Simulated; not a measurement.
# Tl2Ga2S4, HSE06: a self-consistent calculation at fixed positions

Program: an electronic-structure code (development build), plane waves with its own PAW datasets. The cell is a known structure type with other elements put in, then strained and with its atoms displaced. It was generated, and needn't be a real material.

## Input

Lengths are in Å, energies in eV and positions fractional. Keys for the starting density, mixing and convergence are left out.

```yaml
crystal:
  lattice:
    - [0.051017, 0.03363, 6.22997]
    - [4.032197, -3.964901, 3.125895]
    - [3.867921, 3.851642, -3.061871]
  atoms:
    - { symbol: Tl, position: [0.239666, 0.998567, 0.977244] }
    - { symbol: Tl, position: [0.734325, 0.012555, 0.049309] }
    - { symbol: Ga, position: [0.747522, 0.480507, 0.488117] }
    - { symbol: Ga, position: [0.216793, 0.52523, 0.506597] }
    - { symbol: S, position: [0.725901, 0.467817, 0.857402] }
    - { symbol: S, position: [0.180955, 0.140957, 0.477173] }
    - { symbol: S, position: [0.308692, 0.512115, 0.197309] }
    - { symbol: S, position: [0.806625, 0.869694, 0.43204] }
kpoints:
  mp_grid: { grid: [3, 2, 2], shift: [0, 0, 0] }
magnetization:
  spin_polarized: false
scf:
  occupations: { method: fermi_dirac, width: 0.0694 }
hamiltonian:
  pseudopotentials: { kind: paw }
  xc: hse06
basis:
  ecutwfc: 420
```

## Result

The hybrid ran on the mesh above. Its free energy and density were then corrected to a 4×3×4 mesh, by adding the change that a PBE run showed between the two meshes.

- Free energy: -34075.0341 eV per cell, -4259.3793 eV per atom (its zero depends on the PAW datasets)
- Valence electrons: 76
- k-points at the start of the run: 8
- Spin: not polarised

Electrons near each atom are the smooth valence density's integral over a sphere (radii in Å: Tl 1.40, Ga 1.40, S 1.32). The spheres may overlap, only waves up to 11 Å⁻¹ are summed, and the values aren't ionic charges.

| Atom | Electrons |
|---|---|
| Tl 1 | 11.18 |
| Tl 2 | 11.28 |
| Ga 3 | 11.79 |
| Ga 4 | 11.94 |
| S 5 | 5.18 |
| S 6 | 5.18 |
| S 7 | 5.33 |
| S 8 | 5.30 |

Long-wave Fourier components of the smooth valence density, as the integral over the cell of the density times exp(-iG·r), in electrons:

| h k l | d, Å | Re | Im |
|---|---|---|---|
| 0 1 0 | 5.649 | -4.54 | -1.17 |
| 0 0 1 | 5.488 | -6.71 | -5.41 |
| 1 1 0 | 4.931 | 1.02 | -0.06 |
| 1 0 0 | 4.905 | 2.87 | 0.66 |
| 1 1 -1 | 4.853 | -6.39 | -1.97 |
| 1 0 -1 | 4.852 | -5.95 | 0.50 |
| 0 1 1 | 3.948 | 30.2 | -2.63 |
| 0 1 -1 | 3.924 | 27.6 | 0.79 |
| 2 1 -1 | 3.115 | -20.9 | -7.60 |
| 1 2 0 | 3.110 | -10.6 | -0.15 |
| 1 -1 0 | 3.091 | 0.87 | -0.33 |
| 1 2 -1 | 3.084 | 7.85 | -1.18 |
| 1 -1 -1 | 3.083 | -8.56 | 1.00 |
| 1 1 1 | 3.068 | 9.95 | -0.66 |

This state isn't known to be the ground state.
